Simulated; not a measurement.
# Ni15Ti8Sn8, PBE: a self-consistent calculation at fixed positions

Program: an electronic-structure code (development build), plane waves with its own PAW datasets. The cell is a crystal's, with a point defect. It was generated, and needn't be a real material.

## Input

Lengths are in Å, energies in eV and positions fractional. Keys for the starting density, mixing and convergence are left out.

```yaml
crystal:
  lattice:
    - [-6.046558, -5.988758, -0.003887]
    - [3.00253, 0.026579, 8.979112]
    - [-6.030425, -0.012245, 5.99453]
  atoms:
    - { symbol: Ni, position: [0.748565, 0.13964, 0.050853] }
    - { symbol: Ni, position: [0.259804, 0.142161, 0.550909] }
    - { symbol: Ni, position: [0.72835, 0.119493, 0.562704] }
    - { symbol: Ni, position: [0.73181, 0.61731, 0.32265] }
    - { symbol: Ni, position: [0.249786, 0.109373, 0.062733] }
    - { symbol: Ni, position: [0.232851, 0.608453, 0.823598] }
    - { symbol: Ni, position: [0.743524, 0.63671, 0.813718] }
    - { symbol: Ni, position: [0.242113, 0.595597, 0.329063] }
    - { symbol: Ni, position: [0.237616, 0.344641, 0.210306] }
    - { symbol: Ni, position: [0.766281, 0.381817, 0.680549] }
    - { symbol: Ni, position: [0.252784, 0.861184, 0.437624] }
    - { symbol: Ni, position: [0.773974, 0.399428, 0.176673] }
    - { symbol: Ni, position: [0.760889, 0.885146, 0.948438] }
    - { symbol: Ni, position: [0.260291, 0.885519, 0.925909] }
    - { symbol: Ni, position: [0.761742, 0.869211, 0.427252] }
    - { symbol: Ti, position: [0.520749, 0.261245, 0.118003] }
    - { symbol: Ti, position: [0.977005, 0.245114, 0.642641] }
    - { symbol: Ti, position: [0.485773, 0.240637, 0.642174] }
    - { symbol: Ti, position: [0.518909, 0.755749, 0.367026] }
    - { symbol: Ti, position: [0.024227, 0.265413, 0.106277] }
    - { symbol: Ti, position: [0.017098, 0.751607, 0.854408] }
    - { symbol: Ti, position: [0.503613, 0.742757, 0.876869] }
    - { symbol: Ti, position: [0.993805, 0.743583, 0.395624] }
    - { symbol: Sn, position: [0.980249, 0.99863, 0.999553] }
    - { symbol: Sn, position: [0.494724, 0.975001, 0.522359] }
    - { symbol: Sn, position: [0.020272, 0.002611, 0.48652] }
    - { symbol: Sn, position: [0.007204, 0.491611, 0.25473] }
    - { symbol: Sn, position: [0.509051, 0.015689, 0.966604] }
    - { symbol: Sn, position: [0.504901, 0.500271, 0.75162] }
    - { symbol: Sn, position: [0.998685, 0.493629, 0.753395] }
    - { symbol: Sn, position: [0.480944, 0.516299, 0.243485] }
kpoints:
  mp_grid: { grid: [3, 3, 4], shift: [0.5, 0.0, 0.0] }
magnetization:
  spin_polarized: false
scf:
  occupations: { method: fermi_dirac, width: 0.0195 }
  lower_state_search: "off"
hamiltonian:
  pseudopotentials: { kind: paw }
  xc: pbe
basis:
  ecutwfc: 420
```

## Result

- Free energy: -155795.7976 eV per cell, -5025.6709 eV per atom (its zero depends on the PAW datasets)
- Energy extrapolated to zero smearing: -155795.7843 eV per cell
- Valence electrons: 478
- k-points at the start of the run: 19
- Spin: not polarised

Electrons near each atom are the smooth valence density's integral over a sphere (radii in Å: Ni 1.38, Ti 1.40, Sn 1.40). The spheres may overlap, only waves up to 11 Å⁻¹ are summed, and the values aren't ionic charges.

| Atom | Electrons |
|---|---|
| Ni 1 | 18.06 |
| Ni 2 | 17.88 |
| Ni 3 | 18.08 |
| Ni 4 | 17.88 |
| Ni 5 | 18.02 |
| Ni 6 | 18.14 |
| Ni 7 | 18.10 |
| Ni 8 | 18.20 |
| Ni 9 | 18.09 |
| Ni 10 | 18.12 |
| Ni 11 | 17.97 |
| Ni 12 | 17.88 |
| Ni 13 | 18.12 |
| Ni 14 | 17.99 |
| Ni 15 | 18.02 |
| Ti 16 | 11.11 |
| Ti 17 | 11.23 |
| Ti 18 | 11.11 |
| Ti 19 | 11.15 |
| Ti 20 | 11.06 |
| Ti 21 | 11.13 |
| Ti 22 | 11.13 |
| Ti 23 | 11.15 |
| Sn 24 | 12.76 |
| Sn 25 | 12.68 |
| Sn 26 | 12.71 |
| Sn 27 | 12.72 |
| Sn 28 | 12.75 |
| Sn 29 | 12.69 |
| Sn 30 | 12.77 |
| Sn 31 | 12.79 |

Long-wave Fourier components of the smooth valence density, as the integral over the cell of the density times exp(-iG·r), in electrons:

| h k l | d, Å | Re | Im |
|---|---|---|---|
| 1 0 1 | 7.272 | -16.0 | -4.11 |
| 0 1 1 | 7.229 | -10.3 | 5.13 |
| 1 -1 0 | 6.940 | -11.1 | -7.24 |
| 0 1 0 | 6.890 | 7.05 | 9.00 |
| 1 0 0 | 5.966 | 2.95 | 16.1 |
| 1 1 1 | 5.487 | 5.76 | 14.3 |
| 0 0 1 | 5.486 | 5.13 | -8.79 |
| 1 -1 1 | 4.626 | 16.3 | -17.8 |
| 0 2 1 | 4.604 | 24.0 | 1.62 |
| 1 1 2 | 4.251 | -14.3 | 5.69 |
| 1 -2 0 | 4.242 | 16.2 | -12.3 |
| 2 -1 1 | 4.075 | -14.0 | -7.89 |
| 2 0 1 | 4.056 | -7.02 | 21.2 |
| 1 -2 -1 | 4.053 | -1.61 | -9.62 |

This state isn't known to be the ground state. Spin polarisation was switched off, and a magnetic state may lie much lower.
